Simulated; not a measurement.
# TiRb2Cl6, RPBE: a self-consistent calculation at fixed positions

Program: an electronic-structure code (development build), plane waves with its own PAW datasets. The cell is a slab in vacuum. It was generated, and needn't be a real material.

## Input

Lengths are in Å, energies in eV and positions fractional. Keys for the starting density, mixing and convergence are left out.

```yaml
crystal:
  lattice:
    - [7.260556, 0.0, 0.0]
    - [-3.498847, 6.341947, 0.0]
    - [0.0, 0.0, 17.172888]
  atoms:
    - { symbol: Ti, position: [0.812085, 0.142105, 0.173007] }
    - { symbol: Rb, position: [0.491182, 0.505618, 0.24731] }
    - { symbol: Rb, position: [0.153595, 0.804324, 0.093983] }
    - { symbol: Cl, position: [0.947565, 0.998199, 0.259415] }
    - { symbol: Cl, position: [0.104506, 0.314896, 0.092278] }
    - { symbol: Cl, position: [0.648674, 0.284547, 0.101635] }
    - { symbol: Cl, position: [0.510954, 0.014189, 0.251748] }
    - { symbol: Cl, position: [0.951549, 0.447876, 0.25514] }
    - { symbol: Cl, position: [0.658285, 0.858631, 0.08828] }
kpoints:
  mp_grid: { grid: [3, 3, 1], shift: [0.5, 0.0, 0.0] }
magnetization:
  spin_polarized: true
scf:
  occupations: { method: fermi_dirac, width: 0.019 }
hamiltonian:
  pseudopotentials: { kind: paw }
  xc: rpbe
basis:
  ecutwfc: 420
```

## Result

- Free energy: -15567.7464 eV per cell, -1729.7496 eV per atom (its zero depends on the PAW datasets)
- Energy extrapolated to zero smearing: -15567.7464 eV per cell
- Valence electrons: 72
- k-points at the start of the run: 5
- Spin: collinear, with every site's spin moment under 0.01 μB

Electrons near each atom are the smooth valence density's integral over a sphere (radii in Å: Ti 1.40, Rb 1.40, Cl 1.28). The spheres may overlap, only waves up to 11 Å⁻¹ are summed, and the values aren't ionic charges.

| Atom | Electrons |
|---|---|
| Ti 1 | 11.16 |
| Rb 2 | 7.44 |
| Rb 3 | 7.43 |
| Cl 4 | 6.25 |
| Cl 5 | 6.25 |
| Cl 6 | 6.28 |
| Cl 7 | 6.25 |
| Cl 8 | 6.24 |
| Cl 9 | 6.25 |

Long-wave Fourier components of the smooth valence density, as its integral over the cell times exp(-iG·r), in electrons:

| h k l | d, Å | Re | Im |
|---|---|---|---|
| 0 0 1 | 17.173 | 29.2 | -56.0 |
| 0 0 2 | 8.586 | -23.2 | -33.3 |
| 1 0 0 | 6.357 | 4.23 | 13.8 |
| 0 1 0 | 6.342 | 8.19 | -10.3 |
| 1 -1 0 | 6.245 | -9.11 | 12.9 |
| 1 0 1 | 5.962 | 15.1 | 1.69 |
| 1 0 -1 | 5.962 | -9.53 | 7.31 |
| 0 1 1 | 5.949 | -4.80 | -9.62 |
| 0 1 -1 | 5.949 | 14.1 | 2.58 |
| 1 -1 1 | 5.869 | 4.72 | 11.9 |
| 1 -1 -1 | 5.869 | -16.4 | -1.18 |
| 0 0 3 | 5.724 | -13.4 | 1.67 |
| 1 0 2 | 5.109 | 7.60 | -11.9 |
| 1 0 -2 | 5.109 | -7.09 | -5.03 |

This state isn't known to be the ground state.
